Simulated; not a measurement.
# As2S2Ce2, HSE06: a self-consistent calculation at fixed positions

Program: an electronic-structure code (development build), plane waves with its own PAW datasets. The cell is a known structure type with other elements put in, at an estimated volume. It was generated, and needn't be a real material.

## Input

Lengths are in Å, energies in eV and positions fractional. Keys for the starting density, mixing and convergence are left out.

```yaml
crystal:
  lattice:
    - [4.021103, 0.0, 0.0]
    - [0.0, 4.021103, 0.0]
    - [0.0, 0.0, 8.467774]
  atoms:
    - { symbol: As, position: [0.0, 0.0, 0.0] }
    - { symbol: As, position: [0.5, 0.5, 0.0] }
    - { symbol: S, position: [0.5, 0.0, 0.6334] }
    - { symbol: S, position: [0.0, 0.5, 0.3666] }
    - { symbol: Ce, position: [0.5, 0.0, 0.2888] }
    - { symbol: Ce, position: [0.0, 0.5, 0.7112] }
kpoints:
  mp_grid: { grid: [3, 3, 1], shift: [0, 0, 0] }
magnetization:
  spin_polarized: false
scf:
  occupations: { method: fermi_dirac, width: 0.1074 }
hamiltonian:
  pseudopotentials: { kind: paw }
  xc: hse06
basis:
  ecutwfc: 420
```

## Result

The hybrid ran on the mesh above. Its free energy and density were then corrected to a 5×5×2 mesh, by adding the change that a PBE run showed between the two meshes.

- Free energy: -24686.1868 eV per cell, -4114.3645 eV per atom (its zero depends on the PAW datasets)
- Valence electrons: 66
- Spin: not polarised

Electrons near each atom are the smooth valence density's integral over a sphere (radii in Å: As 1.40, S 1.32, Ce 1.40). The spheres may overlap, only waves up to 11 Å⁻¹ are summed, and the values aren't ionic charges.

| Atom | Electrons |
|---|---|
| As 1 | 13.95 |
| As 2 | 13.93 |
| S 3 | 5.41 |
| S 4 | 5.41 |
| Ce 5 | 9.19 |
| Ce 6 | 9.19 |

Long-wave Fourier components of the smooth valence density, as its integral over the cell times exp(-iG·r), in electrons:

| h k l | d, Å | Re | Im |
|---|---|---|---|
| 0 0 1 | 8.468 | 16.0 | 0.00 |
| 0 0 2 | 4.234 | 10.7 | 0.00 |
| 0 1 1 | 3.632 | 0.01 | -6.28 |
| 0 1 -1 | 3.632 | 0.01 | 6.28 |
| 1 0 1 | 3.632 | 0.01 | 6.28 |
| 1 0 -1 | 3.632 | 0.01 | -6.28 |
| 0 1 2 | 2.916 | 0.00 | -1.11 |
| 0 1 -2 | 2.916 | 0.00 | 1.11 |
| 1 0 2 | 2.916 | 0.00 | 1.11 |
| 1 0 -2 | 2.916 | 0.00 | -1.11 |
| 1 1 0 | 2.843 | 6.46 | 0.00 |
| 1 -1 0 | 2.843 | 6.41 | 0.00 |
| 0 0 3 | 2.823 | 28.0 | 0.00 |
| 1 1 1 | 2.695 | 23.3 | 0.00 |

This state isn't known to be the ground state.
